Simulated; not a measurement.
# Se8Zn2In4, PBE: a self-consistent calculation at fixed positions

Program: an electronic-structure code (development build), plane waves with its own PAW datasets. The cell is a crystal's, with a point defect. It was generated, and needn't be a real material.

## Input

Lengths are in Å, energies in eV and positions fractional. Keys for the starting density, mixing and convergence are left out.

```yaml
crystal:
  lattice:
    - [-2.834913, 2.856808, 5.693538]
    - [5.691434, 0.000661, 0.010476]
    - [2.836234, 8.559111, -5.687219]
  atoms:
    - { symbol: Se, position: [0.291029, 0.391351, 0.039476] }
    - { symbol: Zn, position: [0.775412, 0.317127, 0.551058] }
    - { symbol: Se, position: [0.157548, 0.087664, 0.44187] }
    - { symbol: Se, position: [0.684208, 0.092559, 0.93318] }
    - { symbol: Se, position: [0.075401, 0.930883, 0.781276] }
    - { symbol: Se, position: [0.566183, 0.808923, 0.337034] }
    - { symbol: Se, position: [0.497247, 0.653771, 0.707994] }
    - { symbol: Se, position: [0.963074, 0.649612, 0.207581] }
    - { symbol: In, position: [0.119826, 0.245247, 0.640988] }
    - { symbol: In, position: [0.600364, 0.252539, 0.143797] }
    - { symbol: Se, position: [0.98682, 0.951758, 0.006599] }
    - { symbol: Zn, position: [0.464674, 0.964796, 0.48546] }
    - { symbol: In, position: [0.207327, 0.543034, 0.232896] }
    - { symbol: In, position: [0.786433, 0.522015, 0.783088] }
kpoints:
  mp_grid: { grid: [3, 4, 2], shift: [0.5, 0.0, 0.0] }
magnetization:
  spin_polarized: false
scf:
  occupations: { method: fermi_dirac }
  lower_state_search: "off"
hamiltonian:
  pseudopotentials: { kind: paw }
  xc: pbe
basis:
  ecutwfc: 420
```

## Result

- Free energy: -72774.6534 eV per cell, -5198.1895 eV per atom (its zero depends on the PAW datasets)
- Energy extrapolated to zero smearing: -72774.5163 eV per cell
- Valence electrons: 204
- k-points at the start of the run: 14
- Spin: not polarised

Electrons near each atom are the smooth valence density's integral over a sphere (radii in Å: Se 1.40, Zn 1.40, In 1.40). The spheres may overlap, only waves up to 11 Å⁻¹ are summed, and the values aren't ionic charges.

| Atom | Electrons |
|---|---|
| Se 1 | 15.01 |
| Zn 2 | 11.12 |
| Se 3 | 15.00 |
| Se 4 | 15.01 |
| Se 5 | 15.83 |
| Se 6 | 15.05 |
| Se 7 | 15.11 |
| Se 8 | 15.74 |
| In 9 | 12.16 |
| In 10 | 11.40 |
| Se 11 | 15.07 |
| Zn 12 | 11.39 |
| In 13 | 12.11 |
| In 14 | 11.75 |

Long-wave Fourier components of the smooth valence density, as the integral over the cell of the density times exp(-iG·r), in electrons:

| h k l | d, Å | Re | Im |
|---|---|---|---|
| 0 0 1 | 10.202 | 6.12 | 0.65 |
| 1 0 0 | 6.327 | 7.72 | -2.03 |
| 1 0 -1 | 5.697 | 25.3 | 3.88 |
| 1 0 1 | 5.106 | 2.18 | 14.4 |
| 0 0 2 | 5.101 | -3.26 | -7.22 |
| 0 1 0 | 5.099 | 12.9 | -1.95 |
| 1 -1 -1 | 5.084 | 7.28 | -27.2 |
| 0 1 1 | 4.975 | 0.32 | 6.22 |
| 1 -1 0 | 4.968 | 11.6 | 3.28 |
| 0 1 -1 | 4.236 | -14.6 | -10.6 |
| 1 0 -2 | 4.231 | 3.48 | 2.99 |
| 1 -1 -2 | 4.223 | 5.19 | 8.44 |
| 0 1 2 | 4.031 | 21.7 | -8.79 |
| 1 -1 1 | 4.030 | 12.9 | 12.3 |

This state isn't known to be the ground state.
